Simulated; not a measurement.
# Mn3Y, PBE: a self-consistent calculation at fixed positions

Program: an electronic-structure code (development build), plane waves with its own PAW datasets. The cell is a known structure type with other elements put in, at an estimated volume. It was generated, and needn't be a real material.

## Input

Lengths are in Å, energies in eV and positions fractional. Keys for the starting density, mixing and convergence are left out.

```yaml
crystal:
  lattice:
    - [3.952951, 0.0, 0.0]
    - [0.0, 3.952951, 0.0]
    - [0.0, 0.0, 3.952951]
  atoms:
    - { symbol: Mn, position: [0.0, 0.5, 0.5] }
    - { symbol: Mn, position: [0.5, 0.0, 0.5] }
    - { symbol: Mn, position: [0.5, 0.5, 0.0] }
    - { symbol: "Y", position: [0.0, 0.0, 0.0] }
kpoints:
  mp_grid: { grid: [5, 5, 5], shift: [0.5, 0.5, 0.5] }
magnetization:
  spin_polarized: false
scf:
  occupations: { method: gaussian, width: 0.0132 }
  lower_state_search: "off"
hamiltonian:
  pseudopotentials: { kind: paw }
  xc: pbe
basis:
  ecutwfc: 420
```

## Result

- Free energy: -15541.5741 eV per cell, -3885.3935 eV per atom (its zero depends on the PAW datasets)
- Energy extrapolated to zero smearing: -15541.5727 eV per cell
- Valence electrons: 56
- k-points at the start of the run: 10
- Spin: not polarised

Electrons near each atom are the smooth valence density's integral over a sphere (radii in Å: Mn 1.40, Y 1.40). The spheres may overlap, only waves up to 11 Å⁻¹ are summed, and the values aren't ionic charges.

| Atom | Electrons |
|---|---|
| Mn 1 | 14.49 |
| Mn 2 | 14.49 |
| Mn 3 | 14.49 |
| Y 4 | 9.34 |

Long-wave Fourier components of the smooth valence density, as its integral over the cell times exp(-iG·r), in electrons:

| h k l | d, Å | Re | Im |
|---|---|---|---|
| 0 0 1 | 3.953 | -5.01 | 0.00 |
| 0 1 0 | 3.953 | -5.01 | 0.00 |
| 1 0 0 | 3.953 | -5.01 | 0.00 |
| 0 1 1 | 2.795 | -5.05 | 0.00 |
| 0 1 -1 | 2.795 | -5.05 | 0.00 |
| 1 0 1 | 2.795 | -5.05 | 0.00 |
| 1 0 -1 | 2.795 | -5.05 | 0.00 |
| 1 1 0 | 2.795 | -5.05 | 0.00 |
| 1 -1 0 | 2.795 | -5.05 | 0.00 |
| 1 1 1 | 2.282 | 29.0 | 0.00 |
| 1 1 -1 | 2.282 | 29.0 | 0.00 |
| 1 -1 1 | 2.282 | 29.0 | 0.00 |
| 1 -1 -1 | 2.282 | 29.0 | 0.00 |
| 0 0 2 | 1.976 | 24.8 | 0.00 |

This state isn't known to be the ground state.
